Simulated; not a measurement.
# Pt2Nd2S4, r2SCAN: a self-consistent calculation at fixed positions

Program: an electronic-structure code (development build), plane waves with its own PAW datasets. The cell is a known structure type with other elements put in, then strained and with its atoms displaced. It was generated, and needn't be a real material.

## Input

Lengths are in Å, energies in eV and positions fractional. Keys for the starting density, mixing and convergence are left out.

```yaml
crystal:
  lattice:
    - [-0.092153, 5.277442, 0.022913]
    - [5.365564, -0.092153, 0.068681]
    - [2.561029, 2.567398, -6.057318]
  atoms:
    - { symbol: Pt, position: [0.026226, 0.017441, 0.966169] }
    - { symbol: Pt, position: [0.756786, 0.284653, 0.47486] }
    - { symbol: Nd, position: [0.540132, 0.545722, 0.95271], spin: 3.0 }
    - { symbol: Nd, position: [0.247442, 0.792202, 0.440677], spin: 3.0 }
    - { symbol: S, position: [0.202803, 0.185002, 0.559148] }
    - { symbol: S, position: [0.976889, 0.475872, 0.06664] }
    - { symbol: S, position: [0.747076, 0.722619, 0.505169] }
    - { symbol: S, position: [0.509358, 0.990537, 0.006877] }
kpoints:
  mp_grid: { grid: [4, 4, 3], shift: [0.5, 0.0, 0.0] }
magnetization:
  spin_polarized: true
scf:
  occupations: { method: fermi_dirac, width: 0.029 }
hamiltonian:
  pseudopotentials: { kind: paw }
  xc: r2scan
basis:
  ecutwfc: 500
```

## Result

- Free energy: -43395.7203 eV per cell, -5424.4650 eV per atom (its zero depends on the PAW datasets)
- Energy extrapolated to zero smearing: -43395.7151 eV per cell
- Valence electrons: 88
- k-points at the start of the run: 24
- Spin: collinear
- Total spin moment of the cell: about 6.2 μB

Electrons near each atom are the smooth valence density's integral over a sphere (radii in Å: Pt 1.40, Nd 1.40, S 1.32). The spheres may overlap, only waves up to 11 Å⁻¹ are summed, and the values aren't ionic charges. The spin moments are the program's own, from other spheres that don't overlap.

| Atom | Electrons | Spin moment, μB |
|---|---|---|
| Pt 1 | 16.79 | -0.04 |
| Pt 2 | 16.83 | 0.04 |
| Nd 3 | 11.59 | 3.04 |
| Nd 4 | 11.68 | 3.01 |
| S 5 | 5.43 | -0.03 |
| S 6 | 5.38 | -0.03 |
| S 7 | 5.55 | -0.03 |
| S 8 | 5.51 | -0.04 |

Long-wave Fourier components of the smooth valence density, as its integral over the cell times exp(-iG·r), in electrons:

| h k l | d, Å | Re | Im |
|---|---|---|---|
| 0 0 1 | 6.101 | 0.01 | -0.23 |
| 0 1 0 | 4.955 | 5.60 | -3.51 |
| 0 1 1 | 4.864 | 7.20 | 7.40 |
| 1 0 0 | 4.858 | 6.78 | 5.88 |
| 1 0 1 | 4.826 | 2.69 | -5.86 |
| 1 -1 0 | 3.827 | 0.48 | -5.61 |
| 1 1 1 | 3.697 | -0.33 | -0.18 |
| 0 1 -1 | 3.281 | 3.97 | 3.27 |
| 1 -1 1 | 3.259 | 23.8 | 16.3 |
| 1 0 -1 | 3.236 | 2.68 | -4.18 |
| 1 -1 -1 | 3.226 | 25.2 | -6.74 |
| 1 0 2 | 3.207 | 4.53 | 5.38 |
| 0 1 2 | 3.202 | 1.46 | -1.79 |
| 1 1 0 | 3.196 | 24.2 | -14.9 |

This state isn't known to be the ground state. An open f shell has many self-consistent states, and a run often ends in a higher one.
